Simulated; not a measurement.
# Se8EuMo6, r2SCAN: a self-consistent calculation at fixed positions

Program: an electronic-structure code (development build), plane waves with its own PAW datasets. The cell is a known structure type with other elements put in, then strained and with its atoms displaced. It was generated, and needn't be a real material.

## Input

Lengths are in Å, energies in eV and positions fractional. Keys for the starting density, mixing and convergence are left out.

```yaml
crystal:
  lattice:
    - [6.756649, -0.159258, -0.103226]
    - [-0.033173, 6.9881, 0.2415]
    - [0.019951, 0.368456, 6.95862]
  atoms:
    - { symbol: Se, position: [0.245127, 0.280804, 0.233016] }
    - { symbol: Se, position: [0.789887, 0.754991, 0.751839] }
    - { symbol: Eu, position: [0.005315, 0.014934, 0.000941] }
    - { symbol: Se, position: [0.381742, 0.122355, 0.741144] }
    - { symbol: Se, position: [0.726111, 0.393028, 0.130596] }
    - { symbol: Se, position: [0.126735, 0.757924, 0.382582] }
    - { symbol: Se, position: [0.613826, 0.881756, 0.25771] }
    - { symbol: Se, position: [0.273822, 0.589494, 0.877819] }
    - { symbol: Se, position: [0.883439, 0.246997, 0.63523] }
    - { symbol: Mo, position: [0.254801, 0.451912, 0.566115] }
    - { symbol: Mo, position: [0.568407, 0.217559, 0.429392] }
    - { symbol: Mo, position: [0.439486, 0.555399, 0.217433] }
    - { symbol: Mo, position: [0.740624, 0.555921, 0.461768] }
    - { symbol: Mo, position: [0.456231, 0.741648, 0.576766] }
    - { symbol: Mo, position: [0.599094, 0.411353, 0.782976] }
kpoints:
  mp_grid: { grid: [3, 3, 3], shift: [0.5, 0.0, 0.5] }
magnetization:
  spin_polarized: false
scf:
  occupations: { method: fermi_dirac }
hamiltonian:
  pseudopotentials: { kind: paw }
  xc: r2scan
basis:
  ecutwfc: 500
```

## Result

- Free energy: -82413.2857 eV per cell, -5494.2190 eV per atom (its zero depends on the PAW datasets)
- Energy extrapolated to zero smearing: -82413.1553 eV per cell
- Valence electrons: 229
- k-points at the start of the run: 14
- Spin: not polarised

Electrons near each atom are the smooth valence density's integral over a sphere (radii in Å: Se 1.40, Eu 1.40, Mo 1.40). The spheres may overlap, only waves up to 11 Å⁻¹ are summed, and the values aren't ionic charges.

| Atom | Electrons |
|---|---|
| Se 1 | 15.37 |
| Se 2 | 15.21 |
| Eu 3 | 14.61 |
| Se 4 | 15.22 |
| Se 5 | 15.39 |
| Se 6 | 15.14 |
| Se 7 | 15.19 |
| Se 8 | 15.30 |
| Se 9 | 15.26 |
| Mo 10 | 12.89 |
| Mo 11 | 12.80 |
| Mo 12 | 13.02 |
| Mo 13 | 12.93 |
| Mo 14 | 12.98 |
| Mo 15 | 12.88 |

Long-wave Fourier components of the smooth valence density, as its integral over the cell times exp(-iG·r), in electrons:

| h k l | d, Å | Re | Im |
|---|---|---|---|
| 0 1 0 | 6.963 | -32.9 | -4.23 |
| 0 0 1 | 6.941 | -25.4 | 3.11 |
| 1 0 0 | 6.756 | -31.8 | 2.43 |
| 0 1 1 | 5.145 | 11.7 | -5.00 |
| 1 -1 0 | 4.917 | 18.5 | 1.04 |
| 1 0 -1 | 4.869 | 15.8 | -7.63 |
| 1 0 1 | 4.815 | 10.2 | 2.49 |
| 1 1 0 | 4.783 | 19.1 | 4.43 |
| 0 1 -1 | 4.715 | 7.73 | -5.30 |
| 1 -1 -1 | 4.151 | 17.2 | 1.22 |
| 1 1 1 | 4.037 | 15.8 | -0.92 |
| 1 -1 1 | 3.887 | 22.0 | 0.64 |
| 1 1 -1 | 3.846 | 13.9 | 0.30 |
| 0 2 0 | 3.482 | -18.9 | 1.89 |

This state isn't known to be the ground state.
